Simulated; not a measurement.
# Bi4La2Au2, PBE: a self-consistent calculation at fixed positions

Program: an electronic-structure code (development build), plane waves with its own PAW datasets. The cell matches entry 1561799 of the Crystallography Open Database, at 0.998 times its volume per atom.

## Input

Lengths are in Å, energies in eV and positions fractional. Keys for the starting density, mixing and convergence are left out.

```yaml
crystal:
  lattice:
    - [4.61957, 0.0, 0.0]
    - [0.0, 4.61957, 0.0]
    - [0.0, 0.0, 9.928628]
  atoms:
    - { symbol: Bi, position: [0.25, 0.25, 0.818] }
    - { symbol: Bi, position: [0.75, 0.75, 0.182] }
    - { symbol: La, position: [0.75, 0.75, 0.7622] }
    - { symbol: La, position: [0.25, 0.25, 0.2378] }
    - { symbol: Bi, position: [0.75, 0.25, 0.5] }
    - { symbol: Bi, position: [0.25, 0.75, 0.5] }
    - { symbol: Au, position: [0.75, 0.25, 0.0] }
    - { symbol: Au, position: [0.25, 0.75, 0.0] }
kpoints:
  mp_grid: { grid: [4, 4, 2], shift: [0.5, 0.5, 0.0] }
magnetization:
  spin_polarized: false
scf:
  occupations: { method: fermi_dirac }
  lower_state_search: "off"
hamiltonian:
  pseudopotentials: { kind: paw }
  xc: pbe
basis:
  ecutwfc: 420
```

## Result

- Free energy: -88390.1433 eV per cell, -11048.7679 eV per atom (its zero depends on the PAW datasets)
- Energy extrapolated to zero smearing: -88390.1103 eV per cell
- Valence electrons: 120
- k-points at the start of the run: 6
- Spin: not polarised

Electrons near each atom are the smooth valence density's integral over a sphere (radii in Å: Bi 1.40, La 1.40, Au 1.40). The spheres may overlap, only waves up to 11 Å⁻¹ are summed, and the values aren't ionic charges.

| Atom | Electrons |
|---|---|
| Bi 1 | 12.95 |
| Bi 2 | 12.95 |
| La 3 | 8.24 |
| La 4 | 8.24 |
| Bi 5 | 12.88 |
| Bi 6 | 12.88 |
| Au 7 | 17.88 |
| Au 8 | 17.88 |

Long-wave Fourier components of the smooth valence density, as its integral over the cell times exp(-iG·r), in electrons:

| h k l | d, Å | Re | Im |
|---|---|---|---|
| 0 0 1 | 9.929 | 21.3 | 0.00 |
| 0 0 2 | 4.964 | 25.1 | 0.00 |
| 0 1 1 | 4.188 | 6.69 | 0.00 |
| 0 1 -1 | 4.188 | -6.69 | 0.00 |
| 1 0 1 | 4.188 | 6.69 | 0.00 |
| 1 0 -1 | 4.188 | -6.69 | 0.00 |
| 0 1 2 | 3.382 | 11.9 | 0.00 |
| 0 1 -2 | 3.382 | -11.9 | 0.00 |
| 1 0 2 | 3.382 | 11.9 | 0.00 |
| 1 0 -2 | 3.382 | -11.9 | 0.00 |
| 0 0 3 | 3.309 | -10.9 | 0.00 |
| 1 1 0 | 3.267 | 16.2 | 0.00 |
| 1 -1 0 | 3.267 | -16.2 | 0.00 |
| 1 1 1 | 3.103 | 0.35 | 0.00 |

This state isn't known to be the ground state.
